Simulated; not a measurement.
# Sb3Ti2Cu, r2SCAN with spin-orbit coupling: a self-consistent calculation at fixed positions

Program: an electronic-structure code (development build), plane waves with its own PAW datasets. The cell is strained, with displaced atoms. It was generated, and needn't be a real material.

## Input

Lengths are in Å, energies in eV and positions fractional. Keys for the starting density, mixing and convergence are left out.

```yaml
crystal:
  lattice:
    - [3.940129, -0.011822, -0.006594]
    - [-0.011822, 4.076304, -0.00841]
    - [-0.014526, -0.018529, 8.879113]
  atoms:
    - { symbol: Sb, position: [0.001653, 0.461138, 0.370562] }
    - { symbol: Sb, position: [0.472802, 0.981458, 0.588488] }
    - { symbol: Ti, position: [0.986014, 0.540656, 0.731435] }
    - { symbol: Ti, position: [0.541436, 0.020088, 0.258681] }
    - { symbol: Sb, position: [0.509206, 0.542189, 0.02962] }
    - { symbol: Cu, position: [0.043318, 0.999731, 0.012508] }
kpoints:
  mp_grid: { grid: [5, 5, 2], shift: [0.5, 0.5, 0.5] }
magnetization:
  noncollinear: true
  spin_orbit: true
scf:
  occupations: { method: fermi_dirac }
hamiltonian:
  pseudopotentials: { kind: paw_fr }
  xc: r2scan
basis:
  ecutwfc: 500
```

## Result

- Free energy: -31102.0319 eV per cell, -5183.6720 eV per atom (its zero depends on the PAW datasets)
- Energy extrapolated to zero smearing: -31101.9520 eV per cell
- Valence electrons: 88
- k-points at the start of the run: 25
- Spin: spinor wavefunctions, with every site's spin moment under 0.01 μB

Electrons near each atom are the smooth valence density's integral over a sphere (radii in Å: Sb 1.40, Ti 1.40, Cu 1.40). The spheres may overlap, only waves up to 11 Å⁻¹ are summed, and the values aren't ionic charges.

| Atom | Electrons |
|---|---|
| Sb 1 | 13.12 |
| Sb 2 | 13.09 |
| Ti 3 | 10.42 |
| Ti 4 | 10.66 |
| Sb 5 | 13.14 |
| Cu 6 | 18.35 |

Long-wave Fourier components of the smooth valence density, as its integral over the cell times exp(-iG·r), in electrons:

| h k l | d, Å | Re | Im |
|---|---|---|---|
| 0 0 1 | 8.879 | 8.65 | -6.87 |
| 0 0 2 | 4.439 | 13.4 | -6.78 |
| 0 1 0 | 4.076 | 6.24 | 2.65 |
| 1 0 0 | 3.940 | 5.06 | -2.65 |
| 0 1 -1 | 3.710 | 9.75 | 6.17 |
| 0 1 1 | 3.699 | -0.52 | 0.27 |
| 1 0 -1 | 3.606 | 4.00 | -6.27 |
| 1 0 1 | 3.597 | 8.06 | 1.70 |
| 0 1 -2 | 3.009 | 5.93 | 15.2 |
| 0 1 2 | 2.996 | 15.0 | -11.3 |
| 0 0 3 | 2.960 | 32.8 | -4.62 |
| 1 0 -2 | 2.952 | 3.08 | -21.5 |
| 1 0 2 | 2.942 | -0.43 | 8.52 |
| 1 -1 0 | 2.841 | -8.01 | -1.88 |

A later search on this cell and these settings reached a lower state, so the state above isn't the ground state.
